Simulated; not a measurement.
# W2Ga4, PBE +U: a self-consistent calculation at fixed positions

Program: an electronic-structure code (development build), plane waves with its own PAW datasets. The cell is a known structure type with other elements put in, at an estimated volume. It was generated, and needn't be a real material.

## Input

Lengths are in Å, energies in eV and positions fractional. Keys for the starting density, mixing and convergence are left out.

```yaml
crystal:
  lattice:
    - [0.0, 6.59309, 0.0]
    - [3.296545, 0.0, 0.0]
    - [1.648273, 1.648273, -4.043707]
  atoms:
    - { symbol: W, position: [0.0, 0.0, 0.0], spin: 1.0 }
    - { symbol: W, position: [0.5, 0.0, 0.0], spin: 1.0 }
    - { symbol: Ga, position: [0.1665, 0.333, 0.334] }
    - { symbol: Ga, position: [0.6665, 0.333, 0.334] }
    - { symbol: Ga, position: [0.3335, 0.667, 0.666] }
    - { symbol: Ga, position: [0.8335, 0.667, 0.666] }
kpoints:
  mp_grid: { grid: [3, 6, 5], shift: [0.5, 0.5, 0.5] }
magnetization:
  spin_polarized: true
scf:
  occupations: { method: fermi_dirac, width: 0.0476 }
hamiltonian:
  pseudopotentials: { kind: paw }
  xc: pbe
  hubbard:
    sites: [{ species: W, l: d, u_eff: 1.44 }]
    projectors: all-electron-ortho-atomic
basis:
  ecutwfc: 420
```

## Result

- Free energy: -35896.1372 eV per cell, -5982.6895 eV per atom (its zero depends on the PAW datasets)
- Energy extrapolated to zero smearing: -35896.1206 eV per cell
- Valence electrons: 80
- k-points at the start of the run: 45
- Spin: collinear, with every site's spin moment under 0.01 μB

Electrons near each atom are the smooth valence density's integral over a sphere (radii in Å: W 1.40, Ga 1.40). The spheres may overlap, only waves up to 11 Å⁻¹ are summed, and the values aren't ionic charges.

| Atom | Electrons |
|---|---|
| W 1 | 12.52 |
| W 2 | 12.52 |
| Ga 3 | 12.52 |
| Ga 4 | 12.52 |
| Ga 5 | 12.52 |
| Ga 6 | 12.52 |

Long-wave Fourier components of the smooth valence density, as its integral over the cell times exp(-iG·r), in electrons:

| h k l | d, Å | Re | Im |
|---|---|---|---|
| 0 0 1 | 4.044 | -1.69 | 0.00 |
| 2 0 1 | 3.053 | -3.31 | 0.00 |
| 0 1 0 | 3.053 | -3.30 | 0.00 |
| 0 1 1 | 3.053 | -3.31 | 0.00 |
| 2 0 0 | 3.053 | -3.30 | 0.00 |
| 2 1 1 | 2.331 | 41.3 | 0.00 |
| 2 -1 0 | 2.331 | 41.3 | 0.00 |
| 2 0 2 | 2.087 | 36.9 | 0.00 |
| 0 1 2 | 2.087 | 36.9 | 0.00 |
| 0 1 -1 | 2.087 | 36.9 | 0.00 |
| 2 0 -1 | 2.087 | 36.9 | 0.00 |
| 0 0 2 | 2.022 | -5.91 | 0.00 |
| 2 1 2 | 2.019 | -6.17 | 0.00 |
| 2 -1 1 | 2.019 | -6.18 | 0.00 |

This state isn't known to be the ground state.
